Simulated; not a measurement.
# PrSb, PBE: a self-consistent calculation at fixed positions

Program: an electronic-structure code (development build), plane waves with its own PAW datasets. The cell is a known structure type with other elements put in, then strained and with its atoms displaced. It was generated, and needn't be a real material.

## Input

Lengths are in Å, energies in eV and positions fractional. Keys for the starting density, mixing and convergence are left out.

```yaml
crystal:
  lattice:
    - [3.806928, 0.00834, -0.098074]
    - [0.00834, 3.921493, 0.016019]
    - [-0.098074, 0.016019, 3.790258]
  atoms:
    - { symbol: Pr, position: [0.901082, 0.028269, 0.054983] }
    - { symbol: Sb, position: [0.558112, 0.41095, 0.479802] }
kpoints:
  mp_grid: { grid: [5, 5, 5], shift: [0.5, 0.5, 0.5] }
magnetization:
  spin_polarized: false
scf:
  occupations: { method: fermi_dirac }
  lower_state_search: "off"
hamiltonian:
  pseudopotentials: { kind: paw }
  xc: pbe
basis:
  ecutwfc: 420
```

## Result

- Free energy: -13419.0984 eV per cell, -6709.5492 eV per atom (its zero depends on the PAW datasets)
- Energy extrapolated to zero smearing: -13418.8700 eV per cell
- Valence electrons: 28
- k-points at the start of the run: 63
- Spin: not polarised

Electrons near each atom are the smooth valence density's integral over a sphere (radii in Å: Pr 1.40, Sb 1.40). The spheres may overlap, only waves up to 11 Å⁻¹ are summed, and the values aren't ionic charges.

| Atom | Electrons |
|---|---|
| Pr 1 | 10.63 |
| Sb 2 | 13.40 |

Long-wave Fourier components of the smooth valence density, as its integral over the cell times exp(-iG·r), in electrons:

| h k l | d, Å | Re | Im |
|---|---|---|---|
| 0 1 0 | 3.921 | -1.62 | -7.19 |
| 1 0 0 | 3.803 | -3.91 | 8.24 |
| 0 0 1 | 3.786 | -3.56 | -3.89 |
| 1 0 -1 | 2.755 | 10.0 | 0.14 |
| 1 1 0 | 2.736 | 12.5 | 3.70 |
| 0 1 1 | 2.736 | 10.5 | 2.74 |
| 1 -1 0 | 2.724 | 8.21 | -3.04 |
| 0 1 -1 | 2.712 | 12.1 | 4.21 |
| 1 0 1 | 2.617 | 12.0 | -0.63 |
| 1 -1 -1 | 2.257 | -1.78 | 8.81 |
| 1 1 -1 | 2.252 | -4.28 | 1.92 |
| 1 1 1 | 2.186 | -3.00 | -1.71 |
| 1 -1 1 | 2.167 | -1.65 | 5.88 |
| 0 2 0 | 1.961 | 4.55 | 4.25 |

This state isn't known to be the ground state.
